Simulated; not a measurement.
# La6Ge6Ag4, r2SCAN: a self-consistent calculation at fixed positions

Program: an electronic-structure code (development build), plane waves with its own PAW datasets. The cell is a known structure type with other elements put in, at an estimated volume. It was generated, and needn't be a real material.

## Input

Lengths are in Å, energies in eV and positions fractional. Keys for the starting density, mixing and convergence are left out.

```yaml
crystal:
  lattice:
    - [0.0, 4.189751, 0.0]
    - [9.017122, -2.094876, 0.0]
    - [1.468703, 0.0, -10.450361]
  atoms:
    - { symbol: La, position: [0.67767, 0.35534, 0.85319] }
    - { symbol: La, position: [0.32233, 0.64466, 0.14681] }
    - { symbol: Ge, position: [0.09302, 0.18604, 0.71962] }
    - { symbol: Ge, position: [0.90698, 0.81396, 0.28038] }
    - { symbol: La, position: [0.46924, 0.93848, 0.83066] }
    - { symbol: La, position: [0.53076, 0.06152, 0.16934] }
    - { symbol: La, position: [0.38766, 0.77532, 0.48887] }
    - { symbol: La, position: [0.61234, 0.22468, 0.51113] }
    - { symbol: Ge, position: [0.97675, 0.9535, 0.6162] }
    - { symbol: Ge, position: [0.02325, 0.0465, 0.3838] }
    - { symbol: Ag, position: [0.29964, 0.59928, 0.86967] }
    - { symbol: Ag, position: [0.70036, 0.40072, 0.13033] }
    - { symbol: Ge, position: [0.0678, 0.1356, 0.95592] }
    - { symbol: Ge, position: [0.9322, 0.8644, 0.04408] }
    - { symbol: Ag, position: [0.77526, 0.55052, 0.60869] }
    - { symbol: Ag, position: [0.22474, 0.44948, 0.39131] }
kpoints:
  mp_grid: { grid: [5, 2, 2], shift: [0.5, 0.5, 0.0] }
magnetization:
  spin_polarized: false
scf:
  occupations: { method: fermi_dirac }
  lower_state_search: "off"
hamiltonian:
  pseudopotentials: { kind: paw }
  xc: r2scan
basis:
  ecutwfc: 500
```

## Result

- Free energy: -93828.4309 eV per cell, -5864.2769 eV per atom (its zero depends on the PAW datasets)
- Energy extrapolated to zero smearing: -93828.3494 eV per cell
- Valence electrons: 226
- k-points at the start of the run: 10
- Spin: not polarised

Electrons near each atom are the smooth valence density's integral over a sphere (radii in Å: La 1.40, Ge 1.40, Ag 1.40). The spheres may overlap, only waves up to 11 Å⁻¹ are summed, and the values aren't ionic charges.

| Atom | Electrons |
|---|---|
| La 1 | 8.29 |
| La 2 | 8.29 |
| Ge 3 | 13.25 |
| Ge 4 | 13.25 |
| La 5 | 8.31 |
| La 6 | 8.31 |
| La 7 | 8.26 |
| La 8 | 8.26 |
| Ge 9 | 13.18 |
| Ge 10 | 13.18 |
| Ag 11 | 18.14 |
| Ag 12 | 18.14 |
| Ge 13 | 13.27 |
| Ge 14 | 13.27 |
| Ag 15 | 18.09 |
| Ag 16 | 18.09 |

Long-wave Fourier components of the smooth valence density, as its integral over the cell times exp(-iG·r), in electrons:

| h k l | d, Å | Re | Im |
|---|---|---|---|
| 0 0 1 | 10.450 | -0.83 | 0.00 |
| 0 1 0 | 8.929 | -1.05 | 0.00 |
| 0 1 1 | 7.310 | 9.62 | 0.00 |
| 0 1 -1 | 6.365 | -7.19 | 0.00 |
| 0 0 2 | 5.225 | 8.21 | 0.00 |
| 0 1 2 | 4.811 | 3.88 | 0.00 |
| 0 2 0 | 4.465 | 28.9 | 0.00 |
| 0 2 1 | 4.329 | 17.4 | 0.00 |
| 0 1 -2 | 4.259 | -2.57 | 0.00 |
| 1 0 0 | 4.079 | 30.5 | 0.00 |
| 1 -1 0 | 4.079 | 30.5 | 0.00 |
| 0 2 -1 | 3.914 | -42.0 | 0.00 |
| 1 0 1 | 3.841 | -2.43 | 0.00 |
| 1 -1 -1 | 3.841 | -2.43 | 0.00 |

This state isn't known to be the ground state.
